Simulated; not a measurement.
# O6Re2CuTe, r2SCAN +U: a self-consistent calculation at fixed positions

Program: an electronic-structure code (development build), plane waves with its own PAW datasets. The cell is a known structure type with other elements put in, then strained and with its atoms displaced. It was generated, and needn't be a real material.

## Input

Lengths are in Å, energies in eV and positions fractional. Keys for the starting density, mixing and convergence are left out.

```yaml
crystal:
  lattice:
    - [-0.129703, 5.045876, 0.115961]
    - [4.946382, -0.129703, -0.023447]
    - [2.426616, 2.367698, -3.974481]
  atoms:
    - { symbol: O, position: [0.219769, 0.298877, 0.010566], spin: 0.0 }
    - { symbol: O, position: [0.314439, 0.797667, 0.012479], spin: 0.0 }
    - { symbol: O, position: [0.80574, 0.682103, 0.99104], spin: 0.0 }
    - { symbol: O, position: [0.669456, 0.186128, 0.013156], spin: 0.0 }
    - { symbol: O, position: [0.259814, 0.303604, 0.457584], spin: 0.0 }
    - { symbol: O, position: [0.73231, 0.68781, 0.578053], spin: 0.0 }
    - { symbol: Re, position: [0.722095, 0.21921, 0.525181], spin: 2.0 }
    - { symbol: Re, position: [0.231043, 0.737069, 0.546431], spin: -2.0 }
    - { symbol: Cu, position: [0.986593, 0.022824, 0.999493], spin: 1.0 }
    - { symbol: Te, position: [0.47425, 0.467732, 0.03199], spin: 0.0 }
kpoints:
  mp_grid: { grid: [4, 4, 5], shift: [0.5, 0.5, 0.5] }
magnetization:
  spin_polarized: true
scf:
  occupations: { method: fermi_dirac, width: 0.0122 }
hamiltonian:
  pseudopotentials: { kind: paw }
  xc: r2scan
  hubbard:
    projectors: atomic
    sites:
      - { species: Cu, l: d, u_eff: 4.2 }
      - { species: Re, l: d, u_eff: 0.7 }
    double_counting: amf
basis:
  ecutwfc: 500
```

## Result

- Free energy: -38777.8635 eV per cell, -3877.7863 eV per atom (its zero depends on the PAW datasets)
- Energy extrapolated to zero smearing: -38777.8635 eV per cell
- Valence electrons: 101
- k-points at the start of the run: 40
- Spin: collinear
- Total spin moment of the cell: about 1.0 μB

Electrons near each atom are the smooth valence density's integral over a sphere (radii in Å: O 0.95, Re 1.40, Cu 1.40, Te 1.40). The spheres may overlap, only waves up to 11 Å⁻¹ are summed, and the values aren't ionic charges. The spin moments are the program's own, from other spheres that don't overlap.

| Atom | Electrons | Spin moment, μB |
|---|---|---|
| O 1 | 6.30 | 0.01 |
| O 2 | 5.90 | 0.03 |
| O 3 | 5.95 | 0.05 |
| O 4 | 6.02 | 0.06 |
| O 5 | 5.98 | 0.00 |
| O 6 | 5.87 | 0.00 |
| Re 7 | 13.19 | 2.99 |
| Re 8 | 13.20 | -2.92 |
| Cu 9 | 19.58 | 0.78 |
| Te 10 | 17.96 | 0.00 |

Long-wave Fourier components of the smooth valence density, as its integral over the cell times exp(-iG·r), in electrons:

| h k l | d, Å | Re | Im |
|---|---|---|---|
| 1 0 0 | 4.357 | 1.32 | -1.06 |
| 0 1 1 | 4.223 | 0.94 | -2.40 |
| 0 1 0 | 4.195 | 2.13 | -4.56 |
| 1 0 1 | 4.184 | 1.28 | 1.88 |
| 0 0 1 | 4.018 | 17.7 | 2.64 |
| 1 -1 0 | 3.622 | 13.7 | 1.74 |
| 1 1 1 | 3.440 | 13.7 | -0.47 |
| 1 -1 -1 | 2.742 | 25.9 | 5.45 |
| 1 1 0 | 2.647 | 24.9 | 6.53 |
| 1 -1 1 | 2.641 | 27.3 | -1.49 |
| 1 1 2 | 2.580 | 24.8 | -2.00 |
| 2 0 1 | 2.518 | 30.0 | 4.76 |
| 0 2 1 | 2.471 | 28.9 | -2.62 |
| 1 0 -1 | 2.410 | 7.86 | -1.97 |

This state isn't known to be the ground state.
